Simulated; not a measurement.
# Eu2Os3B5, r2SCAN: a self-consistent calculation at fixed positions

Program: an electronic-structure code (development build), plane waves with its own PAW datasets. The cell is a slab in vacuum. It was generated, and needn't be a real material.

## Input

Lengths are in Å, energies in eV and positions fractional. Keys for the starting density, mixing and convergence are left out.

```yaml
crystal:
  lattice:
    - [6.623033, 0.0, 0.0]
    - [1.193788, -5.454583, 0.0]
    - [0.0, 0.0, 20.28792276]
  atoms:
    - { symbol: Eu, position: [0.167564, 0.322138, 0.50554809] }
    - { symbol: Eu, position: [0.65792, 0.374848, 0.5633176] }
    - { symbol: Os, position: [0.355398, 0.77558, 0.48187495] }
    - { symbol: Os, position: [0.590423, 0.116516, 0.4282787] }
    - { symbol: B, position: [0.745705, 0.857171, 0.58103153] }
    - { symbol: B, position: [0.111514, 0.931653, 0.41896847] }
    - { symbol: Os, position: [0.924137, 0.886809, 0.50271054] }
    - { symbol: B, position: [0.470403, 0.434248, 0.45586386] }
    - { symbol: B, position: [0.200925, 0.795431, 0.56030368] }
    - { symbol: B, position: [0.60402, 0.911454, 0.51146819] }
kpoints:
  mp_grid: { grid: [3, 4, 1], shift: [0.5, 0.5, 0.0] }
magnetization:
  spin_polarized: false
scf:
  occupations: { method: fermi_dirac }
  lower_state_search: standard
hamiltonian:
  pseudopotentials: { kind: paw }
  xc: r2scan
efield:
  axis: 3
  dipole_correction: true
basis:
  ecutwfc: 500
```

## Result

- Free energy: -52511.7366 eV per cell, -5251.1737 eV per atom (its zero depends on the PAW datasets)
- Energy extrapolated to zero smearing: -52511.5393 eV per cell
- Valence electrons: 97
- k-points at the start of the run: 6
- Spin: not polarised

Electrons near each atom are the smooth valence density's integral over a sphere (radii in Å: Eu 1.40, Os 1.40, B 1.15). The spheres may overlap, only waves up to 11 Å⁻¹ are summed, and the values aren't ionic charges.

| Atom | Electrons |
|---|---|
| Eu 1 | 14.78 |
| Eu 2 | 14.75 |
| Os 3 | 15.57 |
| Os 4 | 15.04 |
| B 5 | 2.86 |
| B 6 | 2.58 |
| Os 7 | 15.23 |
| B 8 | 3.46 |
| B 9 | 2.98 |
| B 10 | 3.46 |

Long-wave Fourier components of the smooth valence density, as its integral over the cell times exp(-iG·r), in electrons:

| h k l | d, Å | Re | Im |
|---|---|---|---|
| 0 0 1 | 20.288 | -91.4 | -0.89 |
| 0 0 2 | 10.144 | 76.6 | 1.52 |
| 0 0 3 | 6.763 | -56.5 | -1.67 |
| 1 0 0 | 6.470 | -10.6 | 1.98 |
| 1 0 1 | 6.164 | 5.09 | 2.86 |
| 1 0 -1 | 6.164 | 12.6 | -3.78 |
| 1 0 2 | 5.455 | 2.55 | -9.66 |
| 1 0 -2 | 5.455 | -10.9 | 2.42 |
| 0 1 0 | 5.455 | 10.6 | -3.30 |
| 0 1 1 | 5.268 | -9.93 | -4.97 |
| 0 1 -1 | 5.268 | -9.61 | 9.68 |
| 0 0 4 | 5.072 | 36.3 | 1.33 |
| 0 1 2 | 4.804 | 7.36 | 13.2 |
| 0 1 -2 | 4.804 | 7.81 | -12.6 |

This state isn't known to be the ground state.
